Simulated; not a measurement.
# Mg2Mn2Ge2, PBE +U: a self-consistent calculation at fixed positions

Program: an electronic-structure code (development build), plane waves with its own PAW datasets. The cell is strained, with displaced atoms. It was generated, and needn't be a real material.

## Input

Lengths are in Å, energies in eV and positions fractional. Keys for the starting density, mixing and convergence are left out.

```yaml
crystal:
  lattice:
    - [4.012768, 0.000876, 0.000288]
    - [0.000876, 4.011564, -0.001034]
    - [0.000477, -0.001709, 6.630654]
  atoms:
    - { symbol: Mg, position: [0.007542, 0.480739, 0.162239] }
    - { symbol: Mg, position: [0.514533, 0.009794, 0.84853] }
    - { symbol: Mn, position: [0.00732, 0.996655, 0.99923] }
    - { symbol: Mn, position: [0.512505, 0.489075, 0.994814] }
    - { symbol: Ge, position: [0.038669, 0.493934, 0.737026] }
    - { symbol: Ge, position: [0.488953, 0.998404, 0.267322] }
kpoints:
  mp_grid: { grid: [5, 5, 3], shift: [0.0, 0.0, 0.5] }
magnetization:
  spin_polarized: false
scf:
  occupations: { method: fermi_dirac }
  lower_state_search: "off"
hamiltonian:
  pseudopotentials: { kind: paw }
  xc: pbe
  hubbard:
    projectors: all-electron-ortho-atomic
    sites: [{ species: Mn, l: d, u_eff: 1.68 }]
basis:
  ecutwfc: 420
```

## Result

- Free energy: -20226.3042 eV per cell, -3371.0507 eV per atom (its zero depends on the PAW datasets)
- Energy extrapolated to zero smearing: -20226.1993 eV per cell
- Valence electrons: 78
- k-points at the start of the run: 38
- Spin: not polarised

Electrons near each atom are the smooth valence density's integral over a sphere (radii in Å: Mg 1.40, Mn 1.40, Ge 1.40). The spheres may overlap, only waves up to 11 Å⁻¹ are summed, and the values aren't ionic charges.

| Atom | Electrons |
|---|---|
| Mg 1 | 9.68 |
| Mg 2 | 9.85 |
| Mn 3 | 15.03 |
| Mn 4 | 15.04 |
| Ge 5 | 12.85 |
| Ge 6 | 12.82 |

Eigenvalues of the Hubbard occupation matrices (for one spin):

- Mn 3 3d: 0.53 0.54 0.61 0.73 0.78
- Mn 4 3d: 0.53 0.55 0.61 0.72 0.78

Long-wave Fourier components of the smooth valence density, as its integral over the cell times exp(-iG·r), in electrons:

| h k l | d, Å | Re | Im |
|---|---|---|---|
| 0 0 1 | 6.631 | 35.3 | 0.21 |
| 1 0 0 | 4.013 | -0.26 | -2.70 |
| 0 1 0 | 4.012 | 0.09 | -2.36 |
| 1 0 1 | 3.433 | 0.81 | 8.44 |
| 0 1 -1 | 3.433 | 0.06 | 7.28 |
| 1 0 -1 | 3.433 | -0.96 | -6.73 |
| 0 1 1 | 3.432 | 0.32 | -9.86 |
| 0 0 2 | 3.315 | -3.36 | 1.76 |
| 1 1 0 | 2.838 | -11.9 | 1.35 |
| 1 -1 0 | 2.836 | -11.9 | 1.24 |
| 1 1 -1 | 2.609 | 17.0 | -0.85 |
| 1 1 1 | 2.608 | 9.51 | 0.72 |
| 1 -1 1 | 2.608 | 11.0 | -0.63 |
| 1 -1 -1 | 2.607 | 15.3 | -2.29 |

This state isn't known to be the ground state.
